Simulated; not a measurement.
# BaTe, a composed functional: a self-consistent calculation at fixed positions

Program: an electronic-structure code (development build), plane waves with its own PAW datasets. The cell is a known structure type with other elements put in, then strained and with its atoms displaced. It was generated, and needn't be a real material.

## Input

Lengths are in Å, energies in eV and positions fractional. Keys for the starting density, mixing and convergence are left out.

```yaml
crystal:
  lattice:
    - [0.005327, 3.437477, 3.473348]
    - [3.400098, 0.053488, 3.425187]
    - [3.440948, 3.430166, 0.012638]
  atoms:
    - { symbol: Ba, position: [0.02443, 0.994917, 0.926217] }
    - { symbol: Te, position: [0.495014, 0.512552, 0.537663] }
kpoints:
  mp_grid: { grid: [3, 3, 3], shift: [0, 0, 0] }
magnetization:
  spin_polarized: false
scf:
  occupations: { method: fermi_dirac }
hamiltonian:
  pseudopotentials: { kind: paw }
  xc: { preset: r2scan0, exx: 0.088 }
basis:
  ecutwfc: 500
```

## Result

The hybrid ran on the mesh above. Its free energy and density were then corrected to a 5×5×5 mesh, by adding the change that an r2SCAN run showed between the two meshes.

- Free energy: -12963.0676 eV per cell, -6481.5338 eV per atom (its zero depends on the PAW datasets)
- Valence electrons: 26
- k-points at the start of the run: 14
- Spin: not polarised

Electrons near each atom are the smooth valence density's integral over a sphere (radii in Å: Ba 1.40, Te 1.40). The spheres may overlap, only waves up to 11 Å⁻¹ are summed, and the values aren't ionic charges.

| Atom | Electrons |
|---|---|
| Ba 1 | 7.40 |
| Te 2 | 14.31 |

Long-wave Fourier components of the smooth valence density, as its integral over the cell times exp(-iG·r), in electrons:

| h k l | d, Å | Re | Im |
|---|---|---|---|
| 1 1 1 | 3.979 | -6.38 | 5.02 |
| 1 0 0 | 3.971 | -6.61 | -1.15 |
| 0 0 1 | 3.960 | -6.75 | 5.04 |
| 0 1 0 | 3.897 | -6.48 | 1.07 |
| 1 1 0 | 3.442 | 14.9 | -1.02 |
| 0 1 1 | 3.417 | 13.7 | -1.31 |
| 1 0 1 | 3.406 | 14.3 | -0.89 |
| 2 1 1 | 2.443 | 9.46 | -1.51 |
| 1 0 -1 | 2.438 | 9.03 | 0.79 |
| 1 1 2 | 2.429 | 8.00 | -2.25 |
| 1 2 1 | 2.413 | 8.91 | -1.92 |
| 0 1 -1 | 2.400 | 9.20 | 0.33 |
| 1 -1 0 | 2.396 | 9.33 | 0.46 |
| 2 1 0 | 2.086 | -5.07 | -0.23 |

This state isn't known to be the ground state.
